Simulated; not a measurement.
# Se6Li2, r2SCAN: a self-consistent calculation at fixed positions

Program: an electronic-structure code (development build), plane waves with its own PAW datasets. The cell is a known structure type with other elements put in, at an estimated volume. It was generated, and needn't be a real material.

## Input

Lengths are in Å, energies in eV and positions fractional. Keys for the starting density, mixing and convergence are left out.

```yaml
crystal:
  lattice:
    - [5.26663, 0.0, 0.0]
    - [0.0, 3.648846, 0.0]
    - [-1.19664, 0.0, 9.113969]
  atoms:
    - { symbol: Se, position: [0.762, 0.25, 0.554] }
    - { symbol: Se, position: [0.238, 0.75, 0.446] }
    - { symbol: Li, position: [0.285, 0.25, 0.656] }
    - { symbol: Li, position: [0.715, 0.75, 0.344] }
    - { symbol: Se, position: [0.456, 0.25, 0.174] }
    - { symbol: Se, position: [0.544, 0.75, 0.826] }
    - { symbol: Se, position: [0.888, 0.25, 0.169] }
    - { symbol: Se, position: [0.112, 0.75, 0.831] }
kpoints:
  mp_grid: { grid: [4, 5, 2], shift: [0.0, 0.0, 0.5] }
magnetization:
  spin_polarized: false
scf:
  occupations: { method: fermi_dirac, width: 0.0993 }
  lower_state_search: "off"
hamiltonian:
  pseudopotentials: { kind: paw }
  xc: r2scan
basis:
  ecutwfc: 500
```

## Result

- Free energy: -33279.5772 eV per cell, -4159.9471 eV per atom (its zero depends on the PAW datasets)
- Energy extrapolated to zero smearing: -33279.4591 eV per cell
- Valence electrons: 102
- k-points at the start of the run: 12
- Spin: not polarised

Electrons near each atom are the smooth valence density's integral over a sphere (radii in Å: Se 1.40, Li 1.40). The spheres may overlap, only waves up to 11 Å⁻¹ are summed, and the values aren't ionic charges.

| Atom | Electrons |
|---|---|
| Se 1 | 14.73 |
| Se 2 | 14.73 |
| Li 3 | 2.87 |
| Li 4 | 2.87 |
| Se 5 | 14.91 |
| Se 6 | 14.91 |
| Se 7 | 14.90 |
| Se 8 | 14.90 |

Long-wave Fourier components of the smooth valence density, as its integral over the cell times exp(-iG·r), in electrons:

| h k l | d, Å | Re | Im |
|---|---|---|---|
| 0 0 1 | 9.114 | -3.02 | 0.00 |
| 1 0 0 | 5.222 | -4.49 | 0.00 |
| 1 0 -1 | 4.809 | -6.78 | 0.00 |
| 0 0 2 | 4.557 | -10.2 | 0.00 |
| 1 0 1 | 4.296 | 0.18 | 0.00 |
| 1 0 -2 | 3.679 | -14.0 | 0.00 |
| 0 1 1 | 3.388 | -29.8 | 0.00 |
| 0 1 -1 | 3.388 | 29.8 | 0.00 |
| 1 0 2 | 3.231 | 23.4 | 0.00 |
| 0 0 3 | 3.038 | -51.0 | 0.00 |
| 1 1 0 | 2.991 | 26.2 | 0.00 |
| 1 -1 0 | 2.991 | -26.2 | 0.00 |
| 1 1 -1 | 2.907 | -17.9 | 0.00 |
| 1 -1 -1 | 2.907 | 17.9 | 0.00 |

This state isn't known to be the ground state.
